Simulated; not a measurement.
# W, r2SCAN: a self-consistent calculation at fixed positions

Program: an electronic-structure code (development build), plane waves with its own PAW datasets. The system is an isolated atom, molecule or cluster in a periodic box.

## Input

Lengths are in Å, energies in eV and positions fractional. Keys for the starting density, mixing and convergence are left out.

```yaml
crystal:
  lattice:
    - [9.340191, 0.0, 0.0]
    - [0.0, 9.340191, 0.0]
    - [0.0, 0.0, 9.340191]
  atoms:
    - { symbol: W, position: [0.5, 0.5, 0.5], spin: 4.0 }
kpoints:
  mp_grid: { grid: [1, 1, 1], shift: [0.0, 0.0, 0.0] }
magnetization:
  spin_polarized: true
scf:
  occupations: { method: gaussian, width: 0.019 }
hamiltonian:
  pseudopotentials: { kind: paw }
  xc: r2scan
basis:
  ecutwfc: 500
```

## Result

- Free energy: -10389.3373 eV per cell, -10389.3373 eV per atom (its zero depends on the PAW datasets)
- Energy extrapolated to zero smearing: -10389.3373 eV per cell
- Valence electrons: 14
- k-points at the start of the run: 1
- Spin: collinear
- Total spin moment of the cell: about 6.0 μB

Electrons near each atom are the smooth valence density's integral over a sphere (radii in Å: W 1.40). The spheres may overlap, only waves up to 11 Å⁻¹ are summed, and the values aren't ionic charges. The spin moments are the program's own, from other spheres that don't overlap.

| Atom | Electrons | Spin moment, μB |
|---|---|---|
| W 1 | 12.09 | 6.00 |

Long-wave Fourier components of the smooth valence density, as its integral over the cell times exp(-iG·r), in electrons:

| h k l | d, Å | Re | Im |
|---|---|---|---|
| 0 0 1 | 9.340 | -13.0 | 0.00 |
| 0 1 0 | 9.340 | -13.0 | 0.00 |
| 1 0 0 | 9.340 | -13.0 | 0.00 |
| 0 1 1 | 6.604 | 12.0 | 0.00 |
| 0 1 -1 | 6.604 | 12.0 | 0.00 |
| 1 0 1 | 6.604 | 12.0 | 0.00 |
| 1 0 -1 | 6.604 | 12.0 | 0.00 |
| 1 1 0 | 6.604 | 12.0 | 0.00 |
| 1 -1 0 | 6.604 | 12.0 | 0.00 |
| 1 1 1 | 5.393 | -11.2 | 0.00 |
| 1 1 -1 | 5.393 | -11.2 | 0.00 |
| 1 -1 1 | 5.393 | -11.2 | 0.00 |
| 1 -1 -1 | 5.393 | -11.2 | 0.00 |
| 0 0 2 | 4.670 | 10.5 | 0.00 |

This state isn't known to be the ground state.
